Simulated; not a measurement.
# BaN2Ge2, PBE: a self-consistent calculation at fixed positions

Program: an electronic-structure code (development build), plane waves with its own PAW datasets. The cell is a known structure type with other elements put in, at an estimated volume. It was generated, and needn't be a real material.

## Input

Lengths are in Å, energies in eV and positions fractional. Keys for the starting density, mixing and convergence are left out.

```yaml
crystal:
  lattice:
    - [4.072544, 0.0, 0.0]
    - [-2.036272, 3.526931, 0.0]
    - [0.0, 0.0, 6.999072]
  atoms:
    - { symbol: Ba, position: [0.0, 0.0, 0.0] }
    - { symbol: "N", position: [0.3333, 0.6667, 0.6293] }
    - { symbol: "N", position: [0.6667, 0.3333, 0.3707] }
    - { symbol: Ge, position: [0.3333, 0.6667, 0.26217] }
    - { symbol: Ge, position: [0.6667, 0.3333, 0.73783] }
kpoints:
  mp_grid: { grid: [5, 5, 3], shift: [0.0, 0.0, 0.5] }
magnetization:
  spin_polarized: false
scf:
  occupations: { method: fermi_dirac }
  lower_state_search: "off"
hamiltonian:
  pseudopotentials: { kind: paw }
  xc: pbe
basis:
  ecutwfc: 420
```

## Result

- Free energy: -15302.3607 eV per cell, -3060.4721 eV per atom (its zero depends on the PAW datasets)
- Energy extrapolated to zero smearing: -15302.3323 eV per cell
- Valence electrons: 48
- k-points at the start of the run: 24
- Spin: not polarised

Electrons near each atom are the smooth valence density's integral over a sphere (radii in Å: Ba 1.40, N 1.02, Ge 1.40). The spheres may overlap, only waves up to 11 Å⁻¹ are summed, and the values aren't ionic charges.

| Atom | Electrons |
|---|---|
| Ba 1 | 7.51 |
| N 2 | 4.34 |
| N 3 | 4.34 |
| Ge 4 | 12.64 |
| Ge 5 | 12.64 |

Long-wave Fourier components of the smooth valence density, as its integral over the cell times exp(-iG·r), in electrons:

| h k l | d, Å | Re | Im |
|---|---|---|---|
| 0 0 1 | 6.999 | -0.52 | 0.00 |
| 1 0 0 | 3.527 | -9.80 | 0.00 |
| 0 1 0 | 3.527 | -9.80 | 0.00 |
| 1 -1 0 | 3.527 | -9.82 | 0.00 |
| 0 0 2 | 3.499 | -16.5 | 0.00 |
| 1 0 1 | 3.150 | -5.89 | 0.00 |
| 1 0 -1 | 3.150 | 19.4 | 0.00 |
| 0 1 1 | 3.150 | 19.4 | 0.00 |
| 0 1 -1 | 3.150 | -5.89 | 0.00 |
| 1 -1 1 | 3.150 | 19.4 | 0.00 |
| 1 -1 -1 | 3.150 | -5.88 | 0.00 |
| 0 1 2 | 2.484 | 13.6 | 0.00 |
| 0 1 -2 | 2.484 | 8.19 | 0.00 |
| 1 0 2 | 2.484 | 8.19 | 0.00 |

This state isn't known to be the ground state.
